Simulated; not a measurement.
# Co2, PBE: a self-consistent calculation at fixed positions

Program: an electronic-structure code (development build), plane waves with its own PAW datasets. The cell is a known structure type with other elements put in, at an estimated volume. It was generated, and needn't be a real material.

## Input

Lengths are in Å, energies in eV and positions fractional. Keys for the starting density, mixing and convergence are left out.

```yaml
crystal:
  lattice:
    - [2.80900972, 0.0, 0.0]
    - [0.0, 2.80900972, 0.0]
    - [0.0, 0.0, 2.80900972]
  atoms:
    - { symbol: Co, position: [0.0, 0.0, 0.0], spin: 1.74, spin_axis: [-0.93721, -0.31564, 0.14837] }
    - { symbol: Co, position: [0.5, 0.5, 0.5], spin: 1.74, spin_axis: [-0.1541, 0.75638, 0.63572] }
kpoints:
  mp_grid: { grid: [6, 6, 6], shift: [0.5, 0.5, 0.5] }
magnetization:
  noncollinear: true
  spin_orbit: false
scf:
  occupations: { method: fermi_dirac, width: 0.089 }
hamiltonian:
  pseudopotentials: { kind: paw }
  xc: pbe
basis:
  ecutwfc: 420
```

## Result

The moments were held by a constraint that the input above leaves out: spin_locking {"lock_directions": true}.

- Free energy: -10251.7145 eV per cell, -5125.8572 eV per atom (its zero depends on the PAW datasets)
- Energy extrapolated to zero smearing: -10251.6529 eV per cell
- Valence electrons: 34
- k-points at the start of the run: 10
- Spin: spinor wavefunctions
- Total spin moment of the cell: about (-1.5, 0.6, 1.1) μB

Electrons near each atom are the smooth valence density's integral over a sphere (radii in Å: Co 1.39). The spheres may overlap, only waves up to 11 Å⁻¹ are summed, and the values aren't ionic charges. The spin moments are the program's own, under a smooth weight round each atom that overlaps its neighbours', so an atom can show some of a neighbour's spin and they needn't add up to the total.

| Atom | Electrons | Spin moment (x, y, z), μB |
|---|---|---|
| Co 1 | 16.92 | -1.24, -0.40, 0.21 |
| Co 2 | 16.92 | -0.23, 0.99, 0.84 |

Long-wave Fourier components of the smooth valence density, as its integral over the cell times exp(-iG·r), in electrons:

| h k l | d, Å | Re | Im |
|---|---|---|---|
| 0 1 1 | 1.986 | 18.9 | 0.00 |
| 0 1 -1 | 1.986 | 18.9 | 0.00 |
| 1 0 1 | 1.986 | 18.9 | 0.00 |
| 1 0 -1 | 1.986 | 18.9 | 0.00 |
| 1 1 0 | 1.986 | 18.9 | 0.00 |
| 1 -1 0 | 1.986 | 18.9 | 0.00 |
| 0 0 2 | 1.405 | 13.0 | 0.00 |
| 0 2 0 | 1.405 | 13.0 | 0.00 |
| 2 0 0 | 1.405 | 13.0 | 0.00 |
| 1 1 2 | 1.147 | 9.34 | 0.00 |
| 1 1 -2 | 1.147 | 9.34 | 0.00 |
| 1 2 1 | 1.147 | 9.34 | 0.00 |
| 1 2 -1 | 1.147 | 9.34 | 0.00 |
| 1 -2 1 | 1.147 | 9.34 | 0.00 |
